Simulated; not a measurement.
# LaGe, r2SCAN with spin-orbit coupling: a self-consistent calculation at fixed positions

Program: an electronic-structure code (development build), plane waves with its own PAW datasets. The cell is a known structure type with other elements put in, then strained and with its atoms displaced. It was generated, and needn't be a real material.

## Input

Lengths are in Å, energies in eV and positions fractional. Keys for the starting density, mixing and convergence are left out.

```yaml
crystal:
  lattice:
    - [0.023936, 2.952024, 2.936403]
    - [2.958423, 0.011961, 2.948377]
    - [2.958634, 2.96421, 0.01175]
  atoms:
    - { symbol: La, position: [0.932405, 0.001796, 0.026472] }
    - { symbol: Ge, position: [0.543878, 0.451135, 0.521886] }
kpoints:
  mp_grid: { grid: [5, 5, 5], shift: [0.0, 0.0, 0.5] }
magnetization:
  noncollinear: true
  spin_orbit: true
scf:
  occupations: { method: fermi_dirac }
hamiltonian:
  pseudopotentials: { kind: paw_fr }
  xc: r2scan
basis:
  ecutwfc: 500
```

## Result

- Free energy: -10551.5066 eV per cell, -5275.7533 eV per atom (its zero depends on the PAW datasets)
- Energy extrapolated to zero smearing: -10551.4660 eV per cell
- Valence electrons: 25
- k-points at the start of the run: 63
- Spin: spinor wavefunctions, with every site's spin moment under 0.01 μB

Electrons near each atom are the smooth valence density's integral over a sphere (radii in Å: La 1.40, Ge 1.40). The spheres may overlap, only waves up to 11 Å⁻¹ are summed, and the values aren't ionic charges.

| Atom | Electrons |
|---|---|
| La 1 | 8.36 |
| Ge 2 | 13.21 |

Long-wave Fourier components of the smooth valence density, as its integral over the cell times exp(-iG·r), in electrons:

| h k l | d, Å | Re | Im |
|---|---|---|---|
| 1 1 1 | 3.419 | -5.65 | 2.32 |
| 0 0 1 | 3.401 | -5.54 | 0.63 |
| 0 1 0 | 3.401 | -5.08 | -3.22 |
| 1 0 0 | 3.382 | -5.61 | 4.86 |
| 1 0 1 | 2.952 | 12.5 | -2.97 |
| 0 1 1 | 2.946 | 13.3 | 0.98 |
| 1 1 0 | 2.936 | 13.1 | 1.79 |
| 1 1 2 | 2.094 | 8.96 | -1.68 |
| 1 2 1 | 2.088 | 8.96 | 1.88 |
| 0 1 -1 | 2.082 | 8.37 | 3.47 |
| 2 1 1 | 2.082 | 8.20 | -1.77 |
| 1 -1 0 | 2.077 | 7.69 | -3.42 |
| 1 0 -1 | 2.072 | 8.70 | -0.12 |
| 1 2 2 | 1.784 | -5.73 | -0.37 |

This state isn't known to be the ground state.
